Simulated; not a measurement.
# Sm4O4Cl4, PBE: a self-consistent calculation at fixed positions

Program: an electronic-structure code (development build), plane waves with its own PAW datasets. The cell is strained, with displaced atoms. It was generated, and needn't be a real material.

## Input

Lengths are in Å, energies in eV and positions fractional. Keys for the starting density, mixing and convergence are left out.

```yaml
crystal:
  lattice:
    - [8.130461, 0.134399, -0.047063]
    - [0.0672, 3.938999, 0.097957]
    - [-0.039717, 0.165337, 6.671644]
  atoms:
    - { symbol: Sm, position: [0.995819, 0.527409, 0.166153] }
    - { symbol: Sm, position: [0.494376, 0.468035, 0.164817] }
    - { symbol: Sm, position: [0.253437, 0.023976, 0.834795] }
    - { symbol: Sm, position: [0.74031, 0.030813, 0.814209] }
    - { symbol: O, position: [0.994312, 0.980679, 0.020799] }
    - { symbol: O, position: [0.492735, 0.018817, 0.001032] }
    - { symbol: O, position: [0.272504, 0.501661, 0.99425] }
    - { symbol: O, position: [0.755532, 0.484063, 0.022758] }
    - { symbol: Cl, position: [0.012184, 0.50696, 0.612298] }
    - { symbol: Cl, position: [0.494525, 0.479896, 0.644849] }
    - { symbol: Cl, position: [0.260693, 0.01779, 0.371352] }
    - { symbol: Cl, position: [0.753041, 0.022761, 0.36626] }
kpoints:
  mp_grid: { grid: [3, 5, 3], shift: [0.0, 0.5, 0.5] }
magnetization:
  spin_polarized: false
scf:
  occupations: { method: fermi_dirac }
  lower_state_search: "off"
hamiltonian:
  pseudopotentials: { kind: paw }
  xc: pbe
basis:
  ecutwfc: 420
```

## Result

- Free energy: -39571.7470 eV per cell, -3297.6456 eV per atom (its zero depends on the PAW datasets)
- Energy extrapolated to zero smearing: -39570.3280 eV per cell
- Valence electrons: 116
- k-points at the start of the run: 23
- Spin: not polarised

Electrons near each atom are the smooth valence density's integral over a sphere (radii in Å: Sm 1.40, O 0.95, Cl 1.28). The spheres may overlap, only waves up to 11 Å⁻¹ are summed, and the values aren't ionic charges.

| Atom | Electrons |
|---|---|
| Sm 1 | 13.94 |
| Sm 2 | 13.89 |
| Sm 3 | 13.79 |
| Sm 4 | 13.64 |
| O 5 | 5.74 |
| O 6 | 5.74 |
| O 7 | 5.74 |
| O 8 | 5.69 |
| Cl 9 | 6.24 |
| Cl 10 | 6.27 |
| Cl 11 | 6.25 |
| Cl 12 | 6.26 |

Long-wave Fourier components of the smooth valence density, as its integral over the cell times exp(-iG·r), in electrons:

| h k l | d, Å | Re | Im |
|---|---|---|---|
| 1 0 0 | 8.127 | -2.11 | -0.85 |
| 0 0 1 | 6.665 | 32.2 | -0.87 |
| 1 0 -1 | 5.187 | -2.61 | 1.35 |
| 1 0 1 | 5.121 | -1.01 | -3.31 |
| 2 0 0 | 4.063 | 0.18 | 3.59 |
| 0 1 0 | 3.934 | -0.02 | -6.07 |
| 1 1 0 | 3.589 | 0.36 | 6.23 |
| 1 -1 0 | 3.494 | -1.50 | -5.33 |
| 2 0 -1 | 3.490 | -1.30 | 25.0 |
| 0 1 1 | 3.464 | 1.26 | 20.3 |
| 2 0 1 | 3.450 | 3.80 | -19.4 |
| 0 0 2 | 3.333 | -2.38 | -3.56 |
| 0 1 -1 | 3.316 | -3.21 | -21.9 |
| 1 1 1 | 3.214 | 2.21 | 1.09 |

This state isn't known to be the ground state.
